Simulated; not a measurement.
# NdBaFe2O5, PBE: a self-consistent calculation at fixed positions

Program: an electronic-structure code (development build), plane waves with its own PAW datasets. The cell is strained, with displaced atoms. It was generated, and needn't be a real material.

## Input

Lengths are in Å, energies in eV and positions fractional. Keys for the starting density, mixing and convergence are left out.

```yaml
crystal:
  lattice:
    - [3.989152, -0.012916, 0.088738]
    - [-0.012878, 4.064379, -0.026127]
    - [0.170984, -0.050488, 7.906041]
  atoms:
    - { symbol: Nd, position: [0.98807, 0.999793, 0.513142] }
    - { symbol: Ba, position: [0.024096, 0.991306, 0.015077] }
    - { symbol: Fe, position: [0.509488, 0.495043, 0.252095] }
    - { symbol: Fe, position: [0.481731, 0.501925, 0.734304] }
    - { symbol: O, position: [0.501051, 0.497148, 0.999777] }
    - { symbol: O, position: [0.487853, 0.025709, 0.289181] }
    - { symbol: O, position: [0.480958, 0.005726, 0.689362] }
    - { symbol: O, position: [0.012937, 0.490345, 0.30612] }
    - { symbol: O, position: [0.007803, 0.491596, 0.705732] }
kpoints:
  mp_grid: { grid: [5, 5, 3], shift: [0.5, 0.5, 0.0] }
magnetization:
  spin_polarized: false
scf:
  occupations: { method: fermi_dirac }
  lower_state_search: "off"
hamiltonian:
  pseudopotentials: { kind: paw }
  xc: pbe
basis:
  ecutwfc: 420
```

## Result

- Free energy: -25081.7772 eV per cell, -2786.8641 eV per atom (its zero depends on the PAW datasets)
- Energy extrapolated to zero smearing: -25081.3538 eV per cell
- Valence electrons: 86
- k-points at the start of the run: 38
- Spin: not polarised

Electrons near each atom are the smooth valence density's integral over a sphere (radii in Å: Nd 1.40, Ba 1.40, Fe 1.40, O 0.95). The spheres may overlap, only waves up to 11 Å⁻¹ are summed, and the values aren't ionic charges.

| Atom | Electrons |
|---|---|
| Nd 1 | 11.43 |
| Ba 2 | 7.36 |
| Fe 3 | 15.88 |
| Fe 4 | 15.83 |
| O 5 | 5.58 |
| O 6 | 5.59 |
| O 7 | 5.62 |
| O 8 | 5.59 |
| O 9 | 5.62 |

Long-wave Fourier components of the smooth valence density, as the integral over the cell of the density times exp(-iG·r), in electrons:

| h k l | d, Å | Re | Im |
|---|---|---|---|
| 0 0 1 | 7.900 | -6.93 | 0.03 |
| 0 1 0 | 4.064 | -17.1 | -1.65 |
| 1 0 0 | 3.986 | -17.0 | -2.49 |
| 0 0 2 | 3.950 | -23.2 | -5.09 |
| 0 1 -1 | 3.633 | -5.83 | 0.60 |
| 1 0 1 | 3.623 | -4.99 | 0.04 |
| 0 1 1 | 3.595 | -8.11 | 0.55 |
| 1 0 -1 | 3.498 | -9.02 | -1.23 |
| 1 0 2 | 2.869 | 26.2 | 3.46 |
| 1 -1 0 | 2.854 | 18.3 | -0.54 |
| 0 1 -2 | 2.850 | 26.3 | 2.65 |
| 1 1 0 | 2.837 | 18.1 | 1.11 |
| 0 1 2 | 2.815 | 26.6 | 0.24 |
| 1 0 -2 | 2.746 | 25.8 | -0.05 |

This state isn't known to be the ground state. Spin polarisation was switched off, and a magnetic state may lie much lower.
